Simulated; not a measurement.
# F6KO2, PBE: a self-consistent calculation at fixed positions

Program: an electronic-structure code (development build), plane waves with its own PAW datasets. The cell is a known structure type with other elements put in, at an estimated volume. It was generated, and needn't be a real material.

## Input

Lengths are in Å, energies in eV and positions fractional. Keys for the starting density, mixing and convergence are left out.

```yaml
crystal:
  lattice:
    - [5.208463, 0.0, 0.0]
    - [-1.100174, 5.134038, 0.0]
    - [-0.058397, -1.073652, 5.175014]
  atoms:
    - { symbol: F, position: [0.306, 0.951, 0.202] }
    - { symbol: F, position: [0.694, 0.049, 0.798] }
    - { symbol: K, position: [0.0, 0.0, 0.0] }
    - { symbol: F, position: [0.227, 0.318, 0.909] }
    - { symbol: F, position: [0.773, 0.682, 0.091] }
    - { symbol: O, position: [0.459, 0.569, 0.448] }
    - { symbol: O, position: [0.541, 0.431, 0.552] }
    - { symbol: F, position: [0.083, 0.764, 0.679] }
    - { symbol: F, position: [0.917, 0.236, 0.321] }
kpoints:
  mp_grid: { grid: [4, 4, 4], shift: [0.5, 0.5, 0.0] }
magnetization:
  spin_polarized: false
scf:
  occupations: { method: fermi_dirac }
  lower_state_search: "off"
hamiltonian:
  pseudopotentials: { kind: paw }
  xc: pbe
basis:
  ecutwfc: 420
```

## Result

- Free energy: -7499.3179 eV per cell, -833.2575 eV per atom (its zero depends on the PAW datasets)
- Energy extrapolated to zero smearing: -7499.0596 eV per cell
- Valence electrons: 63
- k-points at the start of the run: 32
- Spin: not polarised

Electrons near each atom are the smooth valence density's integral over a sphere (radii in Å: F 0.96, K 1.40, O 0.95). The spheres may overlap, only waves up to 11 Å⁻¹ are summed, and the values aren't ionic charges.

| Atom | Electrons |
|---|---|
| F 1 | 6.47 |
| F 2 | 6.47 |
| K 3 | 8.94 |
| F 4 | 6.47 |
| F 5 | 6.47 |
| O 6 | 5.96 |
| O 7 | 5.96 |
| F 8 | 6.47 |
| F 9 | 6.47 |

Long-wave Fourier components of the smooth valence density, as its integral over the cell times exp(-iG·r), in electrons:

| h k l | d, Å | Re | Im |
|---|---|---|---|
| 0 0 1 | 5.175 | 6.48 | 0.00 |
| 1 0 0 | 5.085 | 5.75 | 0.00 |
| 0 1 0 | 5.027 | 5.80 | 0.00 |
| 0 1 -1 | 4.039 | 13.1 | 0.00 |
| 1 -1 0 | 4.037 | 11.0 | 0.00 |
| 1 0 -1 | 3.730 | 9.67 | 0.00 |
| 1 0 1 | 3.532 | 9.89 | 0.00 |
| 1 -1 1 | 3.386 | 6.38 | 0.00 |
| 0 1 1 | 3.288 | 11.4 | 0.00 |
| 1 1 0 | 3.242 | 8.82 | 0.00 |
| 1 -1 -1 | 3.013 | 7.35 | 0.00 |
| 1 1 -1 | 2.978 | 6.07 | 0.00 |
| 0 0 2 | 2.587 | -0.14 | 0.00 |
| 1 1 1 | 2.563 | -31.4 | 0.00 |

This state isn't known to be the ground state.
